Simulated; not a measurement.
# MgCl2, PBE: a self-consistent calculation at fixed positions

Program: an electronic-structure code (development build), plane waves with its own PAW datasets. The cell is a known structure type with other elements put in, at an estimated volume. It was generated, and needn't be a real material.

## Input

Lengths are in Å, energies in eV and positions fractional. Keys for the starting density, mixing and convergence are left out.

```yaml
crystal:
  lattice:
    - [3.681558, 0.0, 0.0]
    - [-1.840779, 3.188326, 0.0]
    - [0.0, 0.0, 6.048964]
  atoms:
    - { symbol: Mg, position: [0.0, 0.0, 0.0] }
    - { symbol: Cl, position: [0.33333, 0.66667, 0.25] }
    - { symbol: Cl, position: [0.66667, 0.33333, 0.75] }
kpoints:
  mp_grid: { grid: [6, 6, 3], shift: [0.0, 0.0, 0.0] }
magnetization:
  spin_polarized: false
scf:
  occupations: { method: cold, width: 0.0316 }
  lower_state_search: "off"
hamiltonian:
  pseudopotentials: { kind: paw }
  xc: pbe
basis:
  ecutwfc: 420
```

## Result

- Free energy: -4088.2499 eV per cell, -1362.7500 eV per atom (its zero depends on the PAW datasets)
- Energy extrapolated to zero smearing: -4088.2499 eV per cell
- Valence electrons: 24
- k-points at the start of the run: 17
- Spin: not polarised

Electrons near each atom are the smooth valence density's integral over a sphere (radii in Å: Mg 1.40, Cl 1.28). The spheres may overlap, only waves up to 11 Å⁻¹ are summed, and the values aren't ionic charges.

| Atom | Electrons |
|---|---|
| Mg 1 | 8.83 |
| Cl 2 | 6.22 |
| Cl 3 | 6.22 |

Long-wave Fourier components of the smooth valence density, as its integral over the cell times exp(-iG·r), in electrons:

| h k l | d, Å | Re | Im |
|---|---|---|---|
| 0 0 1 | 6.049 | 8.75 | 0.00 |
| 0 1 0 | 3.188 | 3.37 | 0.00 |
| 1 0 0 | 3.188 | 3.37 | 0.00 |
| 1 -1 0 | 3.188 | 3.37 | 0.00 |
| 0 0 2 | 3.025 | -0.04 | 0.00 |
| 0 1 1 | 2.821 | 12.4 | 0.00 |
| 0 1 -1 | 2.821 | 1.25 | 0.00 |
| 1 0 1 | 2.821 | 1.25 | 0.00 |
| 1 0 -1 | 2.821 | 12.4 | 0.00 |
| 1 -1 1 | 2.821 | 12.4 | 0.00 |
| 1 -1 -1 | 2.821 | 1.25 | 0.00 |
| 0 1 2 | 2.194 | 8.07 | 0.00 |
| 0 1 -2 | 2.194 | 7.82 | 0.00 |
| 1 0 2 | 2.194 | 7.82 | 0.00 |

This state isn't known to be the ground state.
